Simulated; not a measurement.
# Ni2O6Sr2, a composed functional: a self-consistent calculation at fixed positions

Program: an electronic-structure code (development build), plane waves with its own PAW datasets. The cell is a slab in vacuum. It was generated, and needn't be a real material.

## Input

Lengths are in Å, energies in eV and positions fractional. Keys for the starting density, mixing and convergence are left out.

```yaml
crystal:
  lattice:
    - [5.570897, 0.0, 0.0]
    - [0.01179, -5.62602, 0.0]
    - [0.0, 0.0, 11.136966]
  atoms:
    - { symbol: Ni, position: [0.360166, 0.369887, 0.07779] }
    - { symbol: Ni, position: [0.886514, 0.868239, 0.079958] }
    - { symbol: O, position: [0.166424, 0.139435, 0.085436] }
    - { symbol: O, position: [0.620958, 0.163628, 0.093746] }
    - { symbol: O, position: [0.596647, 0.644667, 0.091324] }
    - { symbol: O, position: [0.120783, 0.591668, 0.085983] }
    - { symbol: O, position: [0.381248, 0.381541, 0.261999] }
    - { symbol: O, position: [0.871592, 0.879981, 0.283075] }
    - { symbol: Sr, position: [0.388175, 0.911817, 0.264246] }
    - { symbol: Sr, position: [0.850641, 0.376053, 0.266303] }
kpoints:
  mp_grid: { grid: [3, 3, 1], shift: [0.0, 0.0, 0.0] }
magnetization:
  spin_polarized: false
scf:
  occupations: { method: fermi_dirac }
  lower_state_search: "off"
hamiltonian:
  pseudopotentials: { kind: paw }
  xc:
    exchange: { pbe: { weight: 1.0, kappa: 0.602, mu: 0.2577 } }
    correlation: lda
basis:
  ecutwfc: 420
```

## Result

- Free energy: -22427.1539 eV per cell, -2242.7154 eV per atom (its zero depends on the PAW datasets)
- Energy extrapolated to zero smearing: -22426.9077 eV per cell
- Valence electrons: 92
- k-points at the start of the run: 5
- Spin: not polarised

Electrons near each atom are the smooth valence density's integral over a sphere (radii in Å: Ni 1.38, O 0.95, Sr 1.40). The spheres may overlap, only waves up to 11 Å⁻¹ are summed, and the values aren't ionic charges.

| Atom | Electrons |
|---|---|
| Ni 1 | 18.63 |
| Ni 2 | 17.15 |
| O 3 | 5.61 |
| O 4 | 5.52 |
| O 5 | 5.47 |
| O 6 | 5.53 |
| O 7 | 5.51 |
| O 8 | 5.47 |
| Sr 9 | 7.98 |
| Sr 10 | 7.96 |

Long-wave Fourier components of the smooth valence density, as its integral over the cell times exp(-iG·r), in electrons:

| h k l | d, Å | Re | Im |
|---|---|---|---|
| 0 0 1 | 11.137 | 47.7 | -59.3 |
| 0 1 0 | 5.626 | -0.71 | -2.70 |
| 1 0 0 | 5.571 | -1.36 | -1.97 |
| 0 0 2 | 5.569 | 1.73 | -41.2 |
| 0 1 1 | 5.022 | -4.02 | -1.83 |
| 0 1 -1 | 5.022 | -0.23 | -1.47 |
| 1 0 1 | 4.982 | -0.17 | -2.23 |
| 1 0 -1 | 4.982 | -0.27 | -5.55 |
| 1 1 0 | 3.963 | -3.52 | 28.3 |
| 0 1 2 | 3.958 | -3.29 | 2.74 |
| 0 1 -2 | 3.958 | 0.15 | -1.73 |
| 1 -1 0 | 3.954 | 28.0 | -2.14 |
| 1 0 2 | 3.938 | -1.49 | -2.37 |
| 1 0 -2 | 3.938 | 5.68 | -4.16 |

This state isn't known to be the ground state.
